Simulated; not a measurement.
# C2SNH5, r2SCAN: a self-consistent calculation at fixed positions

Program: an electronic-structure code (development build), plane waves with its own PAW datasets. The system is an isolated atom, molecule or cluster in a periodic box.

## Input

Lengths are in Å, energies in eV and positions fractional. Keys for the starting density, mixing and convergence are left out.

```yaml
crystal:
  lattice:
    - [13.628477, 0.0, 0.0]
    - [0.0, 12.690331, 0.0]
    - [0.0, 0.0, 12.31504]
  atoms:
    - { symbol: C, position: [0.419600251, 0.461601174, 0.541430572], spin: 1.0 }
    - { symbol: S, position: [0.368330855, 0.572582324, 0.607530344] }
    - { symbol: "N", position: [0.523059354, 0.482309404, 0.516461084] }
    - { symbol: C, position: [0.565323475, 0.387615589, 0.469214437], spin: 1.0 }
    - { symbol: H, position: [0.417172705, 0.39350082, 0.592869599] }
    - { symbol: H, position: [0.356995392, 0.629698946, 0.516858448] }
    - { symbol: H, position: [0.523463524, 0.537997425, 0.46753897] }
    - { symbol: H, position: [0.643004608, 0.392601663, 0.447485693] }
    - { symbol: H, position: [0.528144511, 0.370301054, 0.392469656] }
kpoints:
  mp_grid: { grid: [1, 1, 1], shift: [0.0, 0.0, 0.0] }
magnetization:
  spin_polarized: true
scf:
  occupations: { method: fermi_dirac }
hamiltonian:
  pseudopotentials: { kind: paw }
  xc: r2scan
basis:
  ecutwfc: 500
```

## Result

- Free energy: -1869.9994 eV per cell, -207.7777 eV per atom (its zero depends on the PAW datasets)
- Energy extrapolated to zero smearing: -1869.9994 eV per cell
- Valence electrons: 24
- k-points at the start of the run: 1
- Spin: collinear
- Total spin moment of the cell: about 0.0 μB

Electrons near each atom are the smooth valence density's integral over a sphere (radii in Å: C 1.06, S 1.32, N 1.02, H 0.66). The spheres may overlap, only waves up to 11 Å⁻¹ are summed, and the values aren't ionic charges. The spin moments are the program's own, from other spheres that don't overlap.

| Atom | Electrons | Spin moment, μB |
|---|---|---|
| C 1 | 4.30 | -0.14 |
| S 2 | 5.71 | -0.01 |
| N 3 | 5.56 | -0.03 |
| C 4 | 4.32 | 0.18 |
| H 5 | 0.90 | 0.00 |
| H 6 | 0.77 | -0.02 |
| H 7 | 1.14 | 0.01 |
| H 8 | 0.88 | 0.00 |
| H 9 | 0.88 | 0.00 |

Long-wave Fourier components of the smooth valence density, as its integral over the cell times exp(-iG·r), in electrons:

| h k l | d, Å | Re | Im |
|---|---|---|---|
| 1 0 0 | 13.629 | -19.7 | -4.07 |
| 0 1 0 | 12.690 | -20.5 | -2.45 |
| 0 0 1 | 12.315 | -21.2 | 4.01 |
| 1 1 0 | 9.287 | 20.1 | 6.51 |
| 1 -1 0 | 9.287 | 13.7 | 0.84 |
| 1 0 1 | 9.137 | 21.5 | 0.27 |
| 1 0 -1 | 9.137 | 13.7 | 5.57 |
| 0 1 1 | 8.838 | 16.1 | -1.08 |
| 0 1 -1 | 8.838 | 20.3 | 6.37 |
| 1 1 1 | 7.415 | -19.6 | -2.49 |
| 1 1 -1 | 7.415 | -16.0 | -8.57 |
| 1 -1 1 | 7.415 | -17.3 | 2.18 |
| 1 -1 -1 | 7.415 | -7.79 | -1.86 |
| 2 0 0 | 6.814 | 10.0 | 4.27 |

This state isn't known to be the ground state.
